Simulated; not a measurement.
# La3Ag3Ge3, r2SCAN: a self-consistent calculation at fixed positions

Program: an electronic-structure code (development build), plane waves with its own PAW datasets. The cell is a known structure type with other elements put in, then strained and with its atoms displaced. It was generated, and needn't be a real material.

## Input

Lengths are in Å, energies in eV and positions fractional. Keys for the starting density, mixing and convergence are left out.

```yaml
crystal:
  lattice:
    - [7.406847, 0.026357, 0.016614]
    - [-3.680598, 6.263274, -0.027683]
    - [0.009815, -0.013218, 4.369395]
  atoms:
    - { symbol: La, position: [0.577717, 0.985209, 0.986331] }
    - { symbol: La, position: [0.450908, 0.431125, 0.01532] }
    - { symbol: La, position: [0.040244, 0.597955, 0.002376] }
    - { symbol: Ag, position: [0.33257, 0.677193, 0.44788] }
    - { symbol: Ag, position: [0.658627, 0.322837, 0.515115] }
    - { symbol: Ag, position: [0.014967, 0.016971, 0.982824] }
    - { symbol: Ge, position: [0.251641, 0.988705, 0.529642] }
    - { symbol: Ge, position: [0.751214, 0.77385, 0.539117] }
    - { symbol: Ge, position: [0.015751, 0.25304, 0.502896] }
kpoints:
  mp_grid: { grid: [3, 3, 4], shift: [0.5, 0.5, 0.0] }
magnetization:
  spin_polarized: false
scf:
  occupations: { method: fermi_dirac, width: 0.0706 }
  lower_state_search: "off"
hamiltonian:
  pseudopotentials: { kind: paw }
  xc: r2scan
basis:
  ecutwfc: 500
```

## Result

- Free energy: -54517.4023 eV per cell, -6057.4891 eV per atom (its zero depends on the PAW datasets)
- Energy extrapolated to zero smearing: -54517.3575 eV per cell
- Valence electrons: 132
- k-points at the start of the run: 19
- Spin: not polarised

Electrons near each atom are the smooth valence density's integral over a sphere (radii in Å: La 1.40, Ag 1.40, Ge 1.40). The spheres may overlap, only waves up to 11 Å⁻¹ are summed, and the values aren't ionic charges.

| Atom | Electrons |
|---|---|
| La 1 | 8.28 |
| La 2 | 8.27 |
| La 3 | 8.27 |
| Ag 4 | 18.40 |
| Ag 5 | 18.21 |
| Ag 6 | 18.19 |
| Ge 7 | 12.97 |
| Ge 8 | 12.89 |
| Ge 9 | 12.86 |

Long-wave Fourier components of the smooth valence density, as the integral over the cell of the density times exp(-iG·r), in electrons:

| h k l | d, Å | Re | Im |
|---|---|---|---|
| 1 0 0 | 6.399 | 4.47 | -4.08 |
| 1 -1 0 | 6.359 | 4.69 | 2.11 |
| 0 1 0 | 6.276 | 10.1 | 1.06 |
| 0 0 1 | 4.369 | -29.3 | 3.14 |
| 2 -1 0 | 3.703 | 24.7 | 16.5 |
| 1 1 0 | 3.654 | 26.8 | -12.1 |
| 1 -2 0 | 3.632 | 27.6 | -7.34 |
| 1 -1 1 | 3.613 | 20.6 | 4.96 |
| 1 0 1 | 3.610 | 7.34 | 2.42 |
| 1 0 -1 | 3.607 | 19.3 | -4.03 |
| 0 1 -1 | 3.596 | 7.87 | -6.12 |
| 1 -1 -1 | 3.589 | 8.55 | -5.05 |
| 0 1 1 | 3.576 | 13.3 | 6.39 |
| 2 0 0 | 3.200 | 0.38 | -8.03 |

This state isn't known to be the ground state.
